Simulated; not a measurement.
# Na4Zn16As12, a composed functional: a self-consistent calculation at fixed positions

Program: an electronic-structure code (development build), plane waves with its own PAW datasets. The cell is strained, with displaced atoms. It was generated, and needn't be a real material.

## Input

Lengths are in Å, energies in eV and positions fractional. Keys for the starting density, mixing and convergence are left out.

```yaml
crystal:
  lattice:
    - [4.222229, 7.313163, 0.007432]
    - [-4.234955, 7.320511, 0.005253]
    - [0.004983, -2.429326, 11.089789]
  atoms:
    - { symbol: Na, position: [0.233847, 0.252162, 0.499997] }
    - { symbol: Na, position: [0.255142, 0.745992, 0.498546] }
    - { symbol: Na, position: [0.739663, 0.273878, 0.490376] }
    - { symbol: Na, position: [0.781535, 0.740699, 0.485521] }
    - { symbol: Zn, position: [0.035746, 0.090815, 0.293758] }
    - { symbol: Zn, position: [0.038126, 0.562682, 0.264651] }
    - { symbol: Zn, position: [0.545764, 0.037384, 0.290929] }
    - { symbol: Zn, position: [0.576045, 0.527302, 0.283618] }
    - { symbol: Zn, position: [0.436309, 0.469854, 0.706882] }
    - { symbol: Zn, position: [0.441304, 0.946396, 0.71522] }
    - { symbol: Zn, position: [0.943458, 0.477475, 0.743807] }
    - { symbol: Zn, position: [0.926034, 0.958412, 0.704158] }
    - { symbol: Zn, position: [0.148571, 0.161196, 0.917151] }
    - { symbol: Zn, position: [0.130383, 0.641805, 0.915229] }
    - { symbol: Zn, position: [0.6946, 0.135585, 0.898009] }
    - { symbol: Zn, position: [0.661948, 0.639539, 0.910045] }
    - { symbol: Zn, position: [0.375975, 0.343586, 0.115904] }
    - { symbol: Zn, position: [0.367885, 0.826708, 0.108832] }
    - { symbol: Zn, position: [0.872795, 0.346247, 0.081965] }
    - { symbol: Zn, position: [0.87513, 0.825309, 0.094083] }
    - { symbol: As, position: [0.117344, 0.122068, 0.696332] }
    - { symbol: As, position: [0.128482, 0.609248, 0.68728] }
    - { symbol: As, position: [0.604048, 0.123092, 0.649884] }
    - { symbol: As, position: [0.617794, 0.616441, 0.690779] }
    - { symbol: As, position: [0.374177, 0.399524, 0.333024] }
    - { symbol: As, position: [0.367956, 0.906863, 0.335701] }
    - { symbol: As, position: [0.899429, 0.361277, 0.3114] }
    - { symbol: As, position: [0.900314, 0.852542, 0.322891] }
    - { symbol: As, position: [0.000467, 0.010021, 0.977134] }
    - { symbol: As, position: [0.999539, 0.49222, 0.976038] }
    - { symbol: As, position: [0.49866, 0.990573, 0.000425] }
    - { symbol: As, position: [0.478021, 0.507692, 0.979721] }
kpoints:
  mp_grid: { grid: [3, 3, 2], shift: [0.5, 0.5, 0.0] }
magnetization:
  spin_polarized: false
scf:
  occupations: { method: fermi_dirac, width: 0.0324 }
  lower_state_search: "off"
hamiltonian:
  pseudopotentials: { kind: paw }
  xc: { exchange: r2scan, correlation: pbesol }
basis:
  ecutwfc: 500
```

## Result

- Free energy: -117701.4125 eV per cell, -3678.1691 eV per atom (its zero depends on the PAW datasets)
- Energy extrapolated to zero smearing: -117701.4125 eV per cell
- Valence electrons: 408
- k-points at the start of the run: 10
- Spin: not polarised

Electrons near each atom are the smooth valence density's integral over a sphere (radii in Å: Na 1.40, Zn 1.40, As 1.40). The spheres may overlap, only waves up to 11 Å⁻¹ are summed, and the values aren't ionic charges.

| Atom | Electrons |
|---|---|
| Na 1 | 8.23 |
| Na 2 | 8.21 |
| Na 3 | 8.21 |
| Na 4 | 8.23 |
| Zn 5 | 11.69 |
| Zn 6 | 11.42 |
| Zn 7 | 11.13 |
| Zn 8 | 11.13 |
| Zn 9 | 11.38 |
| Zn 10 | 11.22 |
| Zn 11 | 11.30 |
| Zn 12 | 11.21 |
| Zn 13 | 11.32 |
| Zn 14 | 11.27 |
| Zn 15 | 11.06 |
| Zn 16 | 11.24 |
| Zn 17 | 11.05 |
| Zn 18 | 11.03 |
| Zn 19 | 11.12 |
| Zn 20 | 11.02 |
| As 21 | 14.24 |
| As 22 | 14.32 |
| As 23 | 14.13 |
| As 24 | 14.32 |
| As 25 | 14.19 |
| As 26 | 14.21 |
| As 27 | 14.66 |
| As 28 | 14.34 |
| As 29 | 14.24 |
| As 30 | 14.43 |
| As 31 | 14.08 |
| As 32 | 14.11 |

Long-wave Fourier components of the smooth valence density, as its integral over the cell times exp(-iG·r), in electrons:

| h k l | d, Å | Re | Im |
|---|---|---|---|
| 0 0 1 | 11.092 | 29.6 | 3.19 |
| 0 1 0 | 7.284 | -8.17 | -0.09 |
| 1 0 0 | 7.274 | 9.23 | -1.27 |
| 1 1 0 | 7.149 | -4.40 | -3.14 |
| 1 1 -1 | 6.694 | -2.43 | -10.1 |
| 0 1 -1 | 6.418 | -3.81 | 4.16 |
| 1 0 -1 | 6.408 | 10.9 | 1.85 |
| 0 1 1 | 5.805 | -9.16 | 0.82 |
| 1 0 1 | 5.802 | 9.07 | 3.23 |
| 0 0 2 | 5.546 | -26.9 | 15.7 |
| 1 1 1 | 5.499 | -3.06 | -4.03 |
| 1 1 -2 | 4.919 | -6.58 | 4.46 |
| 0 1 -2 | 4.665 | 2.95 | 1.22 |
| 1 0 -2 | 4.660 | 0.60 | -13.0 |

This state isn't known to be the ground state.
